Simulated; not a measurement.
# Cu8BaAs4, PBE: a self-consistent calculation at fixed positions

Program: an electronic-structure code (development build), plane waves with its own PAW datasets. The cell is strained, with displaced atoms. It was generated, and needn't be a real material.

## Input

Lengths are in Å, energies in eV and positions fractional. Keys for the starting density, mixing and convergence are left out.

```yaml
crystal:
  lattice:
    - [0.02707, 0.014285, 3.963624]
    - [5.248521, -5.376169, 1.998651]
    - [5.187749, 5.342467, -1.927344]
  atoms:
    - { symbol: Cu, position: [0.307728, 0.649494, 0.421395] }
    - { symbol: Cu, position: [0.877788, 0.606998, 0.625971] }
    - { symbol: Cu, position: [0.660258, 0.389168, 0.606942] }
    - { symbol: Cu, position: [0.941483, 0.392019, 0.340121] }
    - { symbol: Cu, position: [0.709422, 0.54118, 0.907826] }
    - { symbol: Cu, position: [0.248101, 0.114709, 0.537864] }
    - { symbol: Cu, position: [0.3491, 0.468727, 0.129276] }
    - { symbol: Cu, position: [0.785044, 0.888778, 0.480298] }
    - { symbol: Ba, position: [0.961859, 0.026634, 0.999818] }
    - { symbol: As, position: [0.427287, 0.824065, 0.662627] }
    - { symbol: As, position: [0.266001, 0.330371, 0.827139] }
    - { symbol: As, position: [0.566946, 0.199221, 0.334692] }
    - { symbol: As, position: [0.795063, 0.672728, 0.22803] }
kpoints:
  mp_grid: { grid: [5, 3, 3], shift: [0.5, 0.5, 0.5] }
magnetization:
  spin_polarized: false
scf:
  occupations: { method: fermi_dirac }
  lower_state_search: "off"
hamiltonian:
  pseudopotentials: { kind: paw }
  xc: pbe
basis:
  ecutwfc: 420
```

## Result

- Free energy: -78376.1776 eV per cell, -6028.9367 eV per atom (its zero depends on the PAW datasets)
- Energy extrapolated to zero smearing: -78376.1056 eV per cell
- Valence electrons: 222
- k-points at the start of the run: 23
- Spin: not polarised

Electrons near each atom are the smooth valence density's integral over a sphere (radii in Å: Cu 1.40, Ba 1.40, As 1.40). The spheres may overlap, only waves up to 11 Å⁻¹ are summed, and the values aren't ionic charges.

| Atom | Electrons |
|---|---|
| Cu 1 | 19.15 |
| Cu 2 | 19.20 |
| Cu 3 | 18.98 |
| Cu 4 | 18.91 |
| Cu 5 | 18.53 |
| Cu 6 | 18.61 |
| Cu 7 | 18.69 |
| Cu 8 | 18.79 |
| Ba 9 | 7.35 |
| As 10 | 14.49 |
| As 11 | 14.21 |
| As 12 | 14.29 |
| As 13 | 14.41 |

Long-wave Fourier components of the smooth valence density, as its integral over the cell times exp(-iG·r), in electrons:

| h k l | d, Å | Re | Im |
|---|---|---|---|
| 0 1 0 | 7.506 | -55.2 | 1.68 |
| 0 0 1 | 7.458 | -58.2 | -2.46 |
| 0 1 -1 | 5.366 | -14.4 | -13.4 |
| 0 1 1 | 5.218 | -20.8 | -3.74 |
| 0 2 0 | 3.753 | 14.1 | -0.30 |
| 0 0 2 | 3.729 | 16.9 | -2.27 |
| 1 0 0 | 3.727 | -11.5 | 17.8 |
| 1 1 0 | 3.722 | -19.2 | -10.8 |
| 1 1 -1 | 3.709 | -19.6 | 13.1 |
| 1 0 -1 | 3.688 | -1.27 | 0.15 |
| 0 2 -1 | 3.391 | 31.4 | -2.31 |
| 0 1 -2 | 3.377 | 9.20 | 7.02 |
| 0 2 1 | 3.315 | 12.9 | 5.05 |
| 0 1 2 | 3.303 | 34.1 | 6.74 |

This state isn't known to be the ground state.
